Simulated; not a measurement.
# Sb4Yb2Mg3, r2SCAN: a self-consistent calculation at fixed positions

Program: an electronic-structure code (development build), plane waves with its own PAW datasets. The cell is a crystal's, with a point defect. It was generated, and needn't be a real material.

## Input

Lengths are in Å, energies in eV and positions fractional. Keys for the starting density, mixing and convergence are left out.

```yaml
crystal:
  lattice:
    - [6.886503, 3.978595, 0.003381]
    - [-2.297338, 3.981776, -0.001874]
    - [4.596181, -0.002639, 7.448782]
  atoms:
    - { symbol: Sb, position: [0.204837, 0.085687, 0.232871] }
    - { symbol: Sb, position: [0.715481, 0.633131, 0.233924] }
    - { symbol: Sb, position: [0.283668, 0.339178, 0.766159] }
    - { symbol: Sb, position: [0.793967, 0.881248, 0.758621] }
    - { symbol: Yb, position: [0.997716, 0.022765, 0.988176] }
    - { symbol: Yb, position: [0.505015, 0.536823, 0.018324] }
    - { symbol: Mg, position: [0.524111, 0.786802, 0.611393] }
    - { symbol: Mg, position: [0.489852, 0.188171, 0.369518] }
    - { symbol: Mg, position: [0.990827, 0.680643, 0.366428] }
kpoints:
  mp_grid: { grid: [3, 4, 3], shift: [0.0, 0.0, 0.0] }
magnetization:
  spin_polarized: false
scf:
  occupations: { method: methfessel_paxton, width: 0.0648 }
  lower_state_search: standard
hamiltonian:
  pseudopotentials: { kind: paw }
  xc: r2scan
basis:
  ecutwfc: 500
```

## Result

- Free energy: -59393.3642 eV per cell, -6599.2627 eV per atom (its zero depends on the PAW datasets)
- Energy extrapolated to zero smearing: -59393.3644 eV per cell
- Valence electrons: 138
- k-points at the start of the run: 19
- Spin: not polarised

Electrons near each atom are the smooth valence density's integral over a sphere (radii in Å: Sb 1.40, Yb 1.40, Mg 1.40). The spheres may overlap, only waves up to 11 Å⁻¹ are summed, and the values aren't ionic charges.

| Atom | Electrons |
|---|---|
| Sb 1 | 13.28 |
| Sb 2 | 13.37 |
| Sb 3 | 13.23 |
| Sb 4 | 13.14 |
| Yb 5 | 21.98 |
| Yb 6 | 21.96 |
| Mg 7 | 8.89 |
| Mg 8 | 8.87 |
| Mg 9 | 8.89 |

Long-wave Fourier components of the smooth valence density, as its integral over the cell times exp(-iG·r), in electrons:

| h k l | d, Å | Re | Im |
|---|---|---|---|
| 0 0 1 | 7.446 | 29.6 | -8.37 |
| 1 0 1 | 7.018 | 6.57 | -2.47 |
| 1 0 0 | 7.013 | -7.23 | 2.29 |
| 0 1 -1 | 4.394 | -0.91 | -9.78 |
| 0 1 0 | 4.391 | 6.38 | 10.1 |
| 1 0 2 | 4.213 | -0.54 | 15.5 |
| 1 0 -1 | 4.210 | 6.64 | 0.99 |
| 1 1 0 | 3.981 | 4.83 | -2.87 |
| 1 -1 1 | 3.979 | 6.41 | 14.9 |
| 2 0 1 | 3.977 | -0.28 | -7.97 |
| 0 0 2 | 3.723 | -5.32 | 5.10 |
| 1 1 -1 | 3.511 | 59.5 | -10.5 |
| 1 -1 2 | 3.511 | 19.2 | 5.39 |
| 1 1 1 | 3.510 | 19.8 | -12.1 |

This state isn't known to be the ground state.
